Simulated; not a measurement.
# F6TiRb2K, PBE +U: a self-consistent calculation at fixed positions

Program: an electronic-structure code (development build), plane waves with its own PAW datasets. The cell is a slab in vacuum. It was generated, and needn't be a real material.

## Input

Lengths are in Å, energies in eV and positions fractional. Keys for the starting density, mixing and convergence are left out.

```yaml
crystal:
  lattice:
    - [6.519263, 0.0, 0.0]
    - [0.269625, -6.533494, 0.0]
    - [0.0, 0.0, 19.45475571]
  atoms:
    - { symbol: F, position: [0.313167, 0.689358, 0.45296419] }
    - { symbol: F, position: [0.088987, 0.873702, 0.54486785] }
    - { symbol: F, position: [0.893043, 0.092472, 0.43691117] }
    - { symbol: F, position: [0.573999, 0.408416, 0.56308884] }
    - { symbol: F, position: [0.336611, 0.121792, 0.45400515] }
    - { symbol: F, position: [0.853676, 0.678255, 0.44066722] }
    - { symbol: Ti, position: [0.109903, 0.926066, 0.45264059], spin: 1.0 }
    - { symbol: Rb, position: [0.584621, 0.869368, 0.55840779] }
    - { symbol: Rb, position: [0.082781, 0.390636, 0.54813569] }
    - { symbol: K, position: [0.626041, 0.38733, 0.44406413] }
kpoints:
  mp_grid: { grid: [3, 3, 1], shift: [0.5, 0.0, 0.0] }
magnetization:
  spin_polarized: true
scf:
  occupations: { method: fermi_dirac }
hamiltonian:
  pseudopotentials: { kind: paw }
  xc: pbe
  hubbard:
    sites: [{ species: Ti, l: d, u_eff: 3.46 }]
    projectors: all-electron-ortho-atomic
efield:
  axis: 3
  dipole_correction: true
basis:
  ecutwfc: 420
```

## Result

- Free energy: -15431.5738 eV per cell, -1543.1574 eV per atom (its zero depends on the PAW datasets)
- Energy extrapolated to zero smearing: -15431.5738 eV per cell
- Valence electrons: 81
- k-points at the start of the run: 5
- Spin: collinear
- Total spin moment of the cell: about 1.0 μB

Electrons near each atom are the smooth valence density's integral over a sphere (radii in Å: F 0.96, Ti 1.40, Rb 1.40, K 1.40). The spheres may overlap, only waves up to 11 Å⁻¹ are summed, and the values aren't ionic charges. The spin moments are the program's own, from other spheres that don't overlap.

| Atom | Electrons | Spin moment, μB |
|---|---|---|
| F 1 | 6.70 | -0.01 |
| F 2 | 6.74 | 0.02 |
| F 3 | 6.77 | -0.01 |
| F 4 | 6.65 | 0.00 |
| F 5 | 6.71 | 0.01 |
| F 6 | 6.66 | 0.00 |
| Ti 7 | 11.72 | 0.63 |
| Rb 8 | 7.43 | 0.00 |
| Rb 9 | 7.43 | 0.00 |
| K 10 | 7.91 | 0.00 |

Eigenvalues of the Hubbard occupation matrices (spin up; spin down):

- Ti 7 3d: 0.11 0.12 0.15 0.21 0.98; 0.06 0.10 0.10 0.14 0.19

Long-wave Fourier components of the smooth valence density, as the integral over the cell of the density times exp(-iG·r), in electrons:

| h k l | d, Å | Re | Im |
|---|---|---|---|
| 0 0 1 | 19.455 | -75.6 | -5.45 |
| 0 0 2 | 9.727 | 60.7 | 10.2 |
| 0 1 0 | 6.534 | 6.53 | 5.52 |
| 1 0 0 | 6.514 | 5.32 | -3.86 |
| 0 0 3 | 6.485 | -39.4 | -13.8 |
| 0 1 1 | 6.194 | -5.73 | -8.55 |
| 0 1 -1 | 6.194 | -6.94 | -2.11 |
| 1 0 1 | 6.177 | -5.55 | 0.86 |
| 1 0 -1 | 6.177 | -4.90 | 7.70 |
| 0 1 2 | 5.424 | 4.61 | 10.7 |
| 0 1 -2 | 5.424 | 6.91 | -1.15 |
| 1 0 2 | 5.412 | 5.64 | 0.60 |
| 1 0 -2 | 5.412 | 4.16 | -11.3 |
| 0 0 4 | 4.864 | 15.8 | 15.7 |

This state isn't known to be the ground state.
